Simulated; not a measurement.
# ScCl, PBE: a self-consistent calculation at fixed positions

Program: an electronic-structure code (development build), plane waves with its own PAW datasets. The cell is a known structure type with other elements put in, at an estimated volume. It was generated, and needn't be a real material.

## Input

Lengths are in Å, energies in eV and positions fractional. Keys for the starting density, mixing and convergence are left out.

```yaml
crystal:
  lattice:
    - [0.0, 2.899494, 2.899494]
    - [2.899494, 0.0, 2.899494]
    - [2.899494, 2.899494, 0.0]
  atoms:
    - { symbol: Sc, position: [0.0, 0.0, 0.0] }
    - { symbol: Cl, position: [0.5, 0.5, 0.5] }
kpoints:
  mp_grid: { grid: [5, 5, 5], shift: [0.0, 0.0, 0.0] }
magnetization:
  spin_polarized: false
scf:
  occupations: { method: fermi_dirac }
  lower_state_search: "off"
hamiltonian:
  pseudopotentials: { kind: paw }
  xc: pbe
basis:
  ecutwfc: 420
```

## Result

- Free energy: -3216.7205 eV per cell, -1608.3602 eV per atom (its zero depends on the PAW datasets)
- Energy extrapolated to zero smearing: -3216.6731 eV per cell
- Valence electrons: 18
- k-points at the start of the run: 10
- Spin: not polarised

Electrons near each atom are the smooth valence density's integral over a sphere (radii in Å: Sc 1.40, Cl 1.28). The spheres may overlap, only waves up to 11 Å⁻¹ are summed, and the values aren't ionic charges.

| Atom | Electrons |
|---|---|
| Sc 1 | 9.37 |
| Cl 2 | 6.21 |

Long-wave Fourier components of the smooth valence density, as its integral over the cell times exp(-iG·r), in electrons:

| h k l | d, Å | Re | Im |
|---|---|---|---|
| 0 0 1 | 3.348 | 2.90 | 0.00 |
| 0 1 0 | 3.348 | 2.90 | 0.00 |
| 1 0 0 | 3.348 | 2.90 | 0.00 |
| 1 1 1 | 3.348 | 2.90 | 0.00 |
| 0 1 1 | 2.900 | 9.42 | 0.00 |
| 1 0 1 | 2.900 | 9.42 | 0.00 |
| 1 1 0 | 2.900 | 9.42 | 0.00 |
| 1 2 1 | 2.050 | 5.84 | 0.00 |
| 2 1 1 | 2.050 | 5.84 | 0.00 |
| 0 1 -1 | 2.050 | 5.84 | 0.00 |
| 1 0 -1 | 2.050 | 5.84 | 0.00 |
| 1 1 2 | 2.050 | 5.84 | 0.00 |
| 1 -1 0 | 2.050 | 5.84 | 0.00 |
| 0 1 2 | 1.748 | 2.60 | 0.00 |

This state isn't known to be the ground state.
